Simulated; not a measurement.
# KMgF3, revPBE: a self-consistent calculation at fixed positions

Program: an electronic-structure code (development build), plane waves with its own PAW datasets. The cell is strained, with displaced atoms. It was generated, and needn't be a real material.

## Input

Lengths are in Å, energies in eV and positions fractional. Keys for the starting density, mixing and convergence are left out.

```yaml
crystal:
  lattice:
    - [4.010439, -0.05195, -0.113453]
    - [-0.05195, 3.982301, -0.049606]
    - [-0.113453, -0.049606, 4.01556]
  atoms:
    - { symbol: K, position: [0.506013, 0.486179, 0.500265] }
    - { symbol: Mg, position: [0.995022, 0.000867, 0.985948] }
    - { symbol: F, position: [0.487721, 0.989619, 0.992911] }
    - { symbol: F, position: [0.007504, 0.499577, 0.994935] }
    - { symbol: F, position: [0.99639, 0.992594, 0.500101] }
kpoints:
  mp_grid: { grid: [5, 5, 5], shift: [0.5, 0.5, 0.5] }
magnetization:
  spin_polarized: false
scf:
  occupations: { method: fermi_dirac }
  lower_state_search: "off"
hamiltonian:
  pseudopotentials: { kind: paw }
  xc: revpbe
basis:
  ecutwfc: 420
```

## Result

- Free energy: -5904.0099 eV per cell, -1180.8020 eV per atom (its zero depends on the PAW datasets)
- Energy extrapolated to zero smearing: -5904.0099 eV per cell
- Valence electrons: 40
- k-points at the start of the run: 63
- Spin: not polarised

Electrons near each atom are the smooth valence density's integral over a sphere (radii in Å: K 1.40, Mg 1.40, F 0.96). The spheres may overlap, only waves up to 11 Å⁻¹ are summed, and the values aren't ionic charges.

| Atom | Electrons |
|---|---|
| K 1 | 7.86 |
| Mg 2 | 9.84 |
| F 3 | 6.77 |
| F 4 | 6.78 |
| F 5 | 6.77 |

Long-wave Fourier components of the smooth valence density, as its integral over the cell times exp(-iG·r), in electrons:

| h k l | d, Å | Re | Im |
|---|---|---|---|
| 0 0 1 | 4.010 | 7.78 | 1.19 |
| 1 0 0 | 4.005 | 7.83 | -0.16 |
| 0 1 0 | 3.980 | 7.82 | 0.10 |
| 1 0 -1 | 2.918 | 6.42 | -1.33 |
| 0 1 -1 | 2.862 | 6.32 | -0.21 |
| 1 -1 0 | 2.862 | 6.33 | -0.28 |
| 0 1 1 | 2.789 | 6.19 | 1.13 |
| 1 1 0 | 2.786 | 6.29 | 0.25 |
| 1 0 1 | 2.756 | 6.20 | -0.21 |
| 1 -1 -1 | 2.354 | -11.6 | 0.78 |
| 1 1 -1 | 2.352 | -11.6 | -1.03 |
| 1 -1 1 | 2.305 | -11.4 | 1.19 |
| 1 1 1 | 2.228 | -10.8 | -0.55 |
| 0 0 2 | 2.005 | 20.7 | 1.62 |

This state isn't known to be the ground state.
